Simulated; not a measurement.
# B2Co2Sm, a composed functional: a self-consistent calculation at fixed positions

Program: an electronic-structure code (development build), plane waves with its own PAW datasets. The cell matches entry 1511005 of the Crystallography Open Database, at 0.979 times its volume per atom.

## Input

Lengths are in Å, energies in eV and positions fractional. Keys for the starting density, mixing and convergence are left out.

```yaml
crystal:
  lattice:
    - [-1.81432289, 1.81432289, 4.93217845]
    - [1.81432289, -1.81432289, 4.93217845]
    - [1.81432289, 1.81432289, -4.93217845]
  atoms:
    - { symbol: B, position: [0.375, 0.375, 0.0] }
    - { symbol: B, position: [0.625, 0.625, 0.0] }
    - { symbol: Co, position: [0.75, 0.25, 0.5] }
    - { symbol: Co, position: [0.25, 0.75, 0.5] }
    - { symbol: Sm, position: [0.0, 0.0, 0.0] }
kpoints:
  mp_grid: { grid: [5, 5, 7], shift: [0.5, 0.5, 0.5] }
magnetization:
  spin_polarized: false
scf:
  occupations: { method: fermi_dirac }
  lower_state_search: "off"
hamiltonian:
  pseudopotentials: { kind: paw }
  xc: { exchange: { b88: 0.81, slater: 0.19 }, correlation: vwn5 }
basis:
  ecutwfc: 420
```

## Result

- Free energy: -18890.5053 eV per cell, -3778.1011 eV per atom (its zero depends on the PAW datasets)
- Energy extrapolated to zero smearing: -18890.1571 eV per cell
- Valence electrons: 56
- k-points at the start of the run: 54
- Spin: not polarised

Electrons near each atom are the smooth valence density's integral over a sphere (radii in Å: B 1.15, Co 1.39, Sm 1.40). The spheres may overlap, only waves up to 11 Å⁻¹ are summed, and the values aren't ionic charges.

| Atom | Electrons |
|---|---|
| B 1 | 2.71 |
| B 2 | 2.71 |
| Co 3 | 17.00 |
| Co 4 | 17.00 |
| Sm 5 | 13.86 |

Long-wave Fourier components of the smooth valence density, as its integral over the cell times exp(-iG·r), in electrons:

| h k l | d, Å | Re | Im |
|---|---|---|---|
| 1 1 -1 | 4.932 | -17.9 | 0.00 |
| 0 1 0 | 3.405 | 7.39 | 0.00 |
| 0 1 -1 | 3.405 | 7.39 | 0.00 |
| 1 0 0 | 3.405 | 7.39 | 0.00 |
| 1 0 -1 | 3.405 | 7.39 | 0.00 |
| 1 -1 0 | 2.566 | -13.7 | 0.00 |
| 0 0 1 | 2.566 | -13.7 | 0.00 |
| 2 2 -2 | 2.466 | 27.4 | 0.00 |
| 1 2 -2 | 2.437 | 8.15 | 0.00 |
| 1 2 -1 | 2.437 | 8.15 | 0.00 |
| 2 1 -2 | 2.437 | 8.15 | 0.00 |
| 2 1 -1 | 2.437 | 8.15 | 0.00 |
| 0 2 -1 | 2.276 | 27.5 | 0.00 |
| 1 1 -2 | 2.276 | 27.5 | 0.00 |

This state isn't known to be the ground state.
